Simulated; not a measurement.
# Sn4O4Gd4, a composed functional: a self-consistent calculation at fixed positions

Program: an electronic-structure code (development build), plane waves with its own PAW datasets. The cell is disordered. It was generated, and needn't be a real material.

## Input

Lengths are in Å, energies in eV and positions fractional. Keys for the starting density, mixing and convergence are left out.

```yaml
crystal:
  lattice:
    - [5.711804, 0.525965, 0.337508]
    - [1.191008, 6.807155, -0.376675]
    - [-1.15165, 0.522452, 6.332422]
  atoms:
    - { symbol: Sn, position: [0.485169, 0.49458, 0.695195] }
    - { symbol: Sn, position: [0.971273, 0.816965, 0.390418] }
    - { symbol: Sn, position: [0.057488, 0.438756, 0.773765] }
    - { symbol: Sn, position: [0.554958, 0.704359, 0.367009] }
    - { symbol: O, position: [0.867241, 0.44122, 0.450907] }
    - { symbol: O, position: [0.269973, 0.954264, 0.983077] }
    - { symbol: O, position: [0.574389, 0.018238, 0.286477] }
    - { symbol: O, position: [0.770757, 0.098427, 0.534486] }
    - { symbol: Gd, position: [0.310282, 0.058494, 0.594906] }
    - { symbol: Gd, position: [0.794274, 0.232335, 0.051668] }
    - { symbol: Gd, position: [0.25484, 0.421751, 0.231604] }
    - { symbol: Gd, position: [0.720284, 0.775142, 0.957296] }
kpoints:
  mp_grid: { grid: [3, 3, 3], shift: [0.5, 0.5, 0.5] }
magnetization:
  spin_polarized: false
scf:
  occupations: { method: gaussian, width: 0.0202 }
  lower_state_search: standard
hamiltonian:
  pseudopotentials: { kind: paw }
  xc: { exchange: r2scan, correlation: pbe }
basis:
  ecutwfc: 500
```

## Result

- Free energy: -63771.9286 eV per cell, -5314.3274 eV per atom (its zero depends on the PAW datasets)
- Energy extrapolated to zero smearing: -63771.9272 eV per cell
- Valence electrons: 152
- k-points at the start of the run: 14
- Spin: not polarised

Electrons near each atom are the smooth valence density's integral over a sphere (radii in Å: Sn 1.40, O 0.95, Gd 1.40). The spheres may overlap, only waves up to 11 Å⁻¹ are summed, and the values aren't ionic charges.

| Atom | Electrons |
|---|---|
| Sn 1 | 12.43 |
| Sn 2 | 12.34 |
| Sn 3 | 12.46 |
| Sn 4 | 12.50 |
| O 5 | 5.61 |
| O 6 | 5.46 |
| O 7 | 5.59 |
| O 8 | 5.47 |
| Gd 9 | 15.86 |
| Gd 10 | 15.84 |
| Gd 11 | 15.92 |
| Gd 12 | 15.94 |

Long-wave Fourier components of the smooth valence density, as its integral over the cell times exp(-iG·r), in electrons:

| h k l | d, Å | Re | Im |
|---|---|---|---|
| 0 1 0 | 6.684 | -6.68 | 0.49 |
| 0 0 1 | 6.415 | -7.65 | -6.12 |
| 1 0 0 | 5.515 | -6.09 | 7.51 |
| 1 1 0 | 4.926 | -16.1 | -3.37 |
| 0 1 1 | 4.688 | 2.74 | -8.24 |
| 0 1 -1 | 4.570 | -9.34 | -1.49 |
| 1 0 -1 | 4.442 | -0.45 | 15.0 |
| 1 1 -1 | 4.076 | -15.3 | 3.13 |
| 1 0 1 | 3.962 | 10.4 | 14.1 |
| 1 -1 0 | 3.798 | 6.27 | 13.4 |
| 1 1 1 | 3.758 | 14.4 | -2.16 |
| 1 -1 -1 | 3.411 | -16.5 | 12.8 |
| 0 2 0 | 3.342 | 8.41 | 11.7 |
| 1 2 0 | 3.257 | 1.08 | -20.2 |

This state isn't known to be the ground state.
